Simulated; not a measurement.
# V4F2Cl4, PBE +U: a self-consistent calculation at fixed positions

Program: an electronic-structure code (development build), plane waves with its own PAW datasets. The cell is a known structure type with other elements put in, at an estimated volume. It was generated, and needn't be a real material.

## Input

Lengths are in Å, energies in eV and positions fractional. Keys for the starting density, mixing and convergence are left out.

```yaml
crystal:
  lattice:
    - [0.0, 4.864157, 3.779687]
    - [0.0, -4.864157, 3.779687]
    - [4.912783, 0.0, -3.779687]
  atoms:
    - { symbol: V, position: [0.0, 0.0, 0.0] }
    - { symbol: V, position: [0.5, 0.0, 0.5] }
    - { symbol: V, position: [0.5, 0.0, 0.0] }
    - { symbol: V, position: [0.5, 0.5, 0.5] }
    - { symbol: F, position: [0.375, 0.125, 0.25] }
    - { symbol: F, position: [0.625, 0.875, 0.75] }
    - { symbol: Cl, position: [0.074, 0.824, 0.648] }
    - { symbol: Cl, position: [0.676, 0.426, 0.852] }
    - { symbol: Cl, position: [0.926, 0.176, 0.352] }
    - { symbol: Cl, position: [0.324, 0.574, 0.148] }
kpoints:
  mp_grid: { grid: [4, 4, 4], shift: [0.5, 0.5, 0.5] }
magnetization:
  spin_polarized: true
scf:
  occupations: { method: fermi_dirac }
hamiltonian:
  pseudopotentials: { kind: paw }
  xc: pbe
  hubbard:
    projectors: all-electron-ortho-atomic
    sites: [{ species: V, l: d, u_eff: 4.71 }]
    double_counting: amf
basis:
  ecutwfc: 420
```

## Result

- Free energy: -17597.2494 eV per cell, -1759.7249 eV per atom (its zero depends on the PAW datasets)
- Energy extrapolated to zero smearing: -17597.2384 eV per cell
- Valence electrons: 94
- k-points at the start of the run: 32 (the crystal's symmetry wasn't imposed)
- Spin: collinear
- Total spin moment of the cell: about 0.0 μB

Electrons near each atom are the smooth valence density's integral over a sphere (radii in Å: V 1.40, F 0.96, Cl 1.28). The spheres may overlap, only waves up to 11 Å⁻¹ are summed, and the values aren't ionic charges. The spin moments are the program's own, from other spheres that don't overlap.

| Atom | Electrons | Spin moment, μB |
|---|---|---|
| V 1 | 12.56 | -0.18 |
| V 2 | 12.56 | 0.19 |
| V 3 | 12.37 | 0.58 |
| V 4 | 12.37 | -0.58 |
| F 5 | 6.89 | 0.00 |
| F 6 | 6.89 | 0.00 |
| Cl 7 | 6.36 | 0.00 |
| Cl 8 | 6.36 | 0.00 |
| Cl 9 | 6.36 | 0.00 |
| Cl 10 | 6.36 | 0.00 |

Long-wave Fourier components of the smooth valence density, as its integral over the cell times exp(-iG·r), in electrons:

| h k l | d, Å | Re | Im |
|---|---|---|---|
| 1 0 0 | 5.101 | -25.5 | 0.00 |
| 1 0 -1 | 5.101 | 25.8 | 0.00 |
| 0 1 0 | 5.101 | 25.8 | 0.00 |
| 0 1 -1 | 5.101 | 25.5 | 0.00 |
| 1 1 -1 | 3.780 | 0.19 | 0.00 |
| 1 -1 1 | 3.457 | 2.37 | 0.00 |
| 1 -1 -1 | 3.457 | -1.74 | 0.00 |
| 1 1 0 | 2.996 | 0.60 | 0.00 |
| 1 1 -2 | 2.996 | -0.60 | 0.00 |
| 0 2 -1 | 2.985 | 24.9 | 0.00 |
| 2 0 -1 | 2.985 | -24.9 | 0.00 |
| 0 1 1 | 2.871 | 1.16 | 0.00 |
| 0 1 -2 | 2.871 | 1.55 | 0.00 |
| 1 0 1 | 2.871 | 1.55 | 0.00 |

This state isn't known to be the ground state.
